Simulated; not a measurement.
# NiMn2FeN, ωPBEh: a self-consistent calculation at fixed positions

Program: an electronic-structure code (development build), plane waves with its own PAW datasets. The cell is a crystal's, with a point defect. It was generated, and needn't be a real material.

## Input

Lengths are in Å, energies in eV and positions fractional. Keys for the starting density, mixing and convergence are left out.

```yaml
crystal:
  lattice:
    - [3.886252, -0.012651, 0.093781]
    - [-0.012651, 3.851466, -0.038855]
    - [0.093781, -0.038855, 3.851553]
  atoms:
    - { symbol: Ni, position: [0.009999, 0.00607, 0.027948] }
    - { symbol: Mn, position: [0.972981, 0.476786, 0.473955] }
    - { symbol: Fe, position: [0.50367, 0.014173, 0.509454] }
    - { symbol: Mn, position: [0.508903, 0.53592, 0.00075] }
    - { symbol: "N", position: [0.510392, 0.514817, 0.524332] }
kpoints:
  mp_grid: { grid: [3, 3, 3], shift: [0, 0, 0] }
magnetization:
  spin_polarized: false
scf:
  occupations: { method: fermi_dirac }
hamiltonian:
  pseudopotentials: { kind: paw }
  xc: wpbeh
basis:
  ecutwfc: 420
```

## Result

The hybrid ran on the mesh above. Its free energy and density were then corrected to a 5×5×5 mesh, by adding the change that a PBE run showed between the two meshes.

- Free energy: -18492.6494 eV per cell, -3698.5299 eV per atom (its zero depends on the PAW datasets)
- Valence electrons: 69
- k-points at the start of the run: 14
- Spin: not polarised

Electrons near each atom are the smooth valence density's integral over a sphere (radii in Å: Ni 1.38, Mn 1.40, Fe 1.40, N 1.02). The spheres may overlap, only waves up to 11 Å⁻¹ are summed, and the values aren't ionic charges.

| Atom | Electrons |
|---|---|
| Ni 1 | 17.61 |
| Mn 2 | 15.01 |
| Fe 3 | 16.15 |
| Mn 4 | 15.02 |
| N 5 | 5.23 |

Long-wave Fourier components of the smooth valence density, as its integral over the cell times exp(-iG·r), in electrons:

| h k l | d, Å | Re | Im |
|---|---|---|---|
| 1 0 0 | 3.883 | -1.77 | 2.30 |
| 0 1 0 | 3.851 | 0.92 | -0.45 |
| 0 0 1 | 3.848 | -1.57 | -3.28 |
| 1 0 1 | 2.802 | 7.53 | -7.43 |
| 0 1 -1 | 2.749 | 5.35 | 4.31 |
| 1 -1 0 | 2.742 | 5.12 | 0.43 |
| 1 1 0 | 2.726 | 5.30 | -6.37 |
| 0 1 1 | 2.695 | 4.71 | 3.24 |
| 1 0 -1 | 2.669 | 7.20 | 2.52 |
| 1 -1 1 | 2.286 | 34.9 | 1.07 |
| 1 1 1 | 2.246 | 33.2 | -2.45 |
| 1 1 -1 | 2.204 | 33.9 | -0.60 |
| 1 -1 -1 | 2.184 | 33.8 | 2.70 |
| 2 0 0 | 1.941 | 34.2 | -0.26 |

This state isn't known to be the ground state.
